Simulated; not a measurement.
# Pd2Ba2Te6Y2, r2SCAN: a self-consistent calculation at fixed positions

Program: an electronic-structure code (development build), plane waves with its own PAW datasets. The cell is a known structure type with other elements put in, then strained and with its atoms displaced. It was generated, and needn't be a real material.

## Input

Lengths are in Å, energies in eV and positions fractional. Keys for the starting density, mixing and convergence are left out.

```yaml
crystal:
  lattice:
    - [4.527884, -0.011784, -0.06258]
    - [2.283631, -7.654613, 0.002689]
    - [0.160497, 0.052159, -11.779574]
  atoms:
    - { symbol: Pd, position: [0.535116, 0.071869, 0.750635] }
    - { symbol: Pd, position: [0.51506, 0.936876, 0.259726] }
    - { symbol: Ba, position: [0.737265, 0.508055, 0.730272] }
    - { symbol: Ba, position: [0.256968, 0.494675, 0.238981] }
    - { symbol: Te, position: [0.379464, 0.311538, 0.924545] }
    - { symbol: Te, position: [0.616201, 0.714395, 0.416517] }
    - { symbol: Te, position: [0.632848, 0.723174, 0.057808] }
    - { symbol: Te, position: [0.342092, 0.276271, 0.550507] }
    - { symbol: "Y", position: [0.020542, 0.987397, 0.989647] }
    - { symbol: "Y", position: [0.031098, 0.003123, 0.535481] }
    - { symbol: Te, position: [0.058574, 0.875967, 0.766411] }
    - { symbol: Te, position: [0.976513, 0.133884, 0.23497] }
kpoints:
  mp_grid: { grid: [4, 3, 2], shift: [0.0, 0.5, 0.0] }
magnetization:
  spin_polarized: false
scf:
  occupations: { method: gaussian, width: 0.0301 }
  lower_state_search: "off"
hamiltonian:
  pseudopotentials: { kind: paw }
  xc: r2scan
basis:
  ecutwfc: 500
```

## Result

- Free energy: -75604.4103 eV per cell, -6300.3675 eV per atom (its zero depends on the PAW datasets)
- Energy extrapolated to zero smearing: -75604.4090 eV per cell
- Valence electrons: 174
- k-points at the start of the run: 14
- Spin: not polarised

Electrons near each atom are the smooth valence density's integral over a sphere (radii in Å: Pd 1.40, Ba 1.40, Te 1.40, Y 1.40). The spheres may overlap, only waves up to 11 Å⁻¹ are summed, and the values aren't ionic charges.

| Atom | Electrons |
|---|---|
| Pd 1 | 17.35 |
| Pd 2 | 17.32 |
| Ba 3 | 7.31 |
| Ba 4 | 7.32 |
| Te 5 | 14.13 |
| Te 6 | 14.20 |
| Te 7 | 14.16 |
| Te 8 | 14.20 |
| Y 9 | 8.74 |
| Y 10 | 8.71 |
| Te 11 | 14.39 |
| Te 12 | 14.20 |

Long-wave Fourier components of the smooth valence density, as its integral over the cell times exp(-iG·r), in electrons:

| h k l | d, Å | Re | Im |
|---|---|---|---|
| 0 0 1 | 11.776 | 1.94 | 1.56 |
| 0 1 0 | 7.648 | 39.6 | -0.10 |
| 0 1 -1 | 6.441 | -15.0 | 0.94 |
| 0 1 1 | 6.388 | 14.2 | 5.23 |
| 0 0 2 | 5.888 | -20.2 | 2.83 |
| 0 1 -2 | 4.686 | -20.9 | 1.98 |
| 0 1 2 | 4.646 | -30.2 | -1.37 |
| 1 1 0 | 4.347 | -17.0 | -0.71 |
| 1 0 0 | 4.334 | -24.5 | -1.82 |
| 1 1 1 | 4.110 | -24.8 | 11.6 |
| 1 0 1 | 4.106 | 9.97 | 5.27 |
| 1 1 -1 | 4.047 | 35.9 | -2.32 |
| 1 0 -1 | 4.030 | -5.90 | 0.02 |
| 0 0 3 | 3.925 | -1.84 | 4.56 |

This state isn't known to be the ground state.
